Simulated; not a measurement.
# Se4Tl2FeCo, PBE: a self-consistent calculation at fixed positions

Program: an electronic-structure code (development build), plane waves with its own PAW datasets. The cell is a crystal's, with a point defect. It was generated, and needn't be a real material.

## Input

Lengths are in Å, energies in eV and positions fractional. Keys for the starting density, mixing and convergence are left out.

```yaml
crystal:
  lattice:
    - [0.018419, 5.511058, -0.094494]
    - [5.95097, -2.735444, 0.044166]
    - [3.34471, 0.119155, -6.279219]
  atoms:
    - { symbol: Se, position: [0.559574, 0.086031, 0.708666] }
    - { symbol: Se, position: [0.451392, 0.942246, 0.29829] }
    - { symbol: Tl, position: [0.219549, 0.373826, 0.347081] }
    - { symbol: Tl, position: [0.812483, 0.630336, 0.634778] }
    - { symbol: Fe, position: [0.243096, 0.976723, 0.976845] }
    - { symbol: Co, position: [0.73376, 0.998362, 0.007322] }
    - { symbol: Se, position: [0.173753, 0.32465, 0.91711] }
    - { symbol: Se, position: [0.840559, 0.651129, 0.05492] }
kpoints:
  mp_grid: { grid: [4, 4, 3], shift: [0.5, 0.0, 0.5] }
magnetization:
  spin_polarized: false
scf:
  occupations: { method: fermi_dirac }
  lower_state_search: "off"
hamiltonian:
  pseudopotentials: { kind: paw }
  xc: pbe
total_charge: -1
basis:
  ecutwfc: 420
```

## Result

- Free energy: -54364.4719 eV per cell, -6795.5590 eV per atom (its zero depends on the PAW datasets)
- Energy extrapolated to zero smearing: -54364.3537 eV per cell
- Valence electrons: 124
- k-points at the start of the run: 24
- Spin: not polarised

Electrons near each atom are the smooth valence density's integral over a sphere (radii in Å: Se 1.40, Tl 1.40, Fe 1.40, Co 1.39). The spheres may overlap, only waves up to 11 Å⁻¹ are summed, and the values aren't ionic charges.

| Atom | Electrons |
|---|---|
| Se 1 | 15.19 |
| Se 2 | 14.98 |
| Tl 3 | 11.19 |
| Tl 4 | 11.21 |
| Fe 5 | 16.11 |
| Co 6 | 16.84 |
| Se 7 | 15.10 |
| Se 8 | 15.16 |

Long-wave Fourier components of the smooth valence density, as its integral over the cell times exp(-iG·r), in electrons:

| h k l | d, Å | Re | Im |
|---|---|---|---|
| 0 0 1 | 6.275 | 34.8 | 3.09 |
| 0 1 1 | 5.502 | 27.8 | 2.34 |
| 0 1 0 | 5.259 | 25.6 | -0.91 |
| 1 -1 0 | 4.900 | -7.15 | -2.80 |
| 1 0 0 | 4.859 | -7.31 | 0.69 |
| 1 0 1 | 4.407 | 4.28 | 3.12 |
| 1 -1 -1 | 4.273 | 1.61 | -0.04 |
| 1 -1 1 | 3.551 | 16.9 | 1.21 |
| 0 1 2 | 3.520 | 22.1 | 10.6 |
| 1 0 -1 | 3.450 | 21.6 | -0.82 |
| 0 1 -1 | 3.332 | 5.80 | 0.91 |
| 1 1 1 | 3.228 | -15.2 | 0.14 |
| 1 -2 -1 | 3.197 | -21.0 | 5.29 |
| 0 0 2 | 3.137 | 16.0 | 5.20 |

This state isn't known to be the ground state.
